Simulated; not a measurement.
# Sn4Ir4, PBEsol: a self-consistent calculation at fixed positions

Program: an electronic-structure code (development build), plane waves with its own PAW datasets. The cell is strained, with displaced atoms. It was generated, and needn't be a real material.

## Input

Lengths are in Å, energies in eV and positions fractional. Keys for the starting density, mixing and convergence are left out.

```yaml
crystal:
  lattice:
    - [2.117504, 3.441851, -5.525527]
    - [-2.032036, 3.415097, 0.014015]
    - [1.906468, 3.365192, 5.402382]
  atoms:
    - { symbol: Sn, position: [0.023427, 0.336161, 0.283022] }
    - { symbol: Sn, position: [0.544798, 0.341549, 0.7961] }
    - { symbol: Sn, position: [0.47469, 0.647775, 0.20482] }
    - { symbol: Sn, position: [0.00257, 0.637219, 0.727602] }
    - { symbol: Ir, position: [0.993812, 0.006087, 0.990508] }
    - { symbol: Ir, position: [0.500057, 0.99093, 0.504302] }
    - { symbol: Ir, position: [0.252772, 0.976629, 0.751974] }
    - { symbol: Ir, position: [0.731027, 0.006004, 0.224621] }
kpoints:
  mp_grid: { grid: [3, 5, 3], shift: [0.5, 0.5, 0.0] }
magnetization:
  spin_polarized: false
scf:
  occupations: { method: cold, width: 0.0188 }
  lower_state_search: "off"
hamiltonian:
  pseudopotentials: { kind: paw }
  xc: pbesol
basis:
  ecutwfc: 420
```

## Result

- Free energy: -70995.8964 eV per cell, -8874.4871 eV per atom (its zero depends on the PAW datasets)
- Energy extrapolated to zero smearing: -70995.8963 eV per cell
- Valence electrons: 124
- k-points at the start of the run: 23
- Spin: not polarised

Electrons near each atom are the smooth valence density's integral over a sphere (radii in Å: Sn 1.40, Ir 1.40). The spheres may overlap, only waves up to 11 Å⁻¹ are summed, and the values aren't ionic charges.

| Atom | Electrons |
|---|---|
| Sn 1 | 12.46 |
| Sn 2 | 12.63 |
| Sn 3 | 12.56 |
| Sn 4 | 12.57 |
| Ir 5 | 16.20 |
| Ir 6 | 16.07 |
| Ir 7 | 16.33 |
| Ir 8 | 16.30 |

Long-wave Fourier components of the smooth valence density, as its integral over the cell times exp(-iG·r), in electrons:

| h k l | d, Å | Re | Im |
|---|---|---|---|
| 1 0 0 | 5.963 | -1.55 | -0.03 |
| 0 0 1 | 5.751 | 5.05 | 1.57 |
| 1 0 -1 | 5.461 | -4.01 | 0.94 |
| 0 1 1 | 3.741 | -1.50 | -0.43 |
| 1 1 0 | 3.726 | 2.55 | -1.03 |
| 0 1 0 | 3.486 | 24.2 | 0.20 |
| 1 0 1 | 3.467 | 31.6 | 4.70 |
| 1 1 1 | 3.409 | 24.7 | 5.64 |
| 2 0 -1 | 3.277 | -2.29 | 0.35 |
| 1 0 -2 | 3.172 | -2.62 | -1.84 |
| 2 0 0 | 2.981 | 30.5 | -5.67 |
| 1 -1 -1 | 2.973 | -24.2 | 4.14 |
| 2 1 0 | 2.910 | -24.2 | -0.05 |
| 1 1 -1 | 2.905 | 27.2 | -0.24 |

This state isn't known to be the ground state.
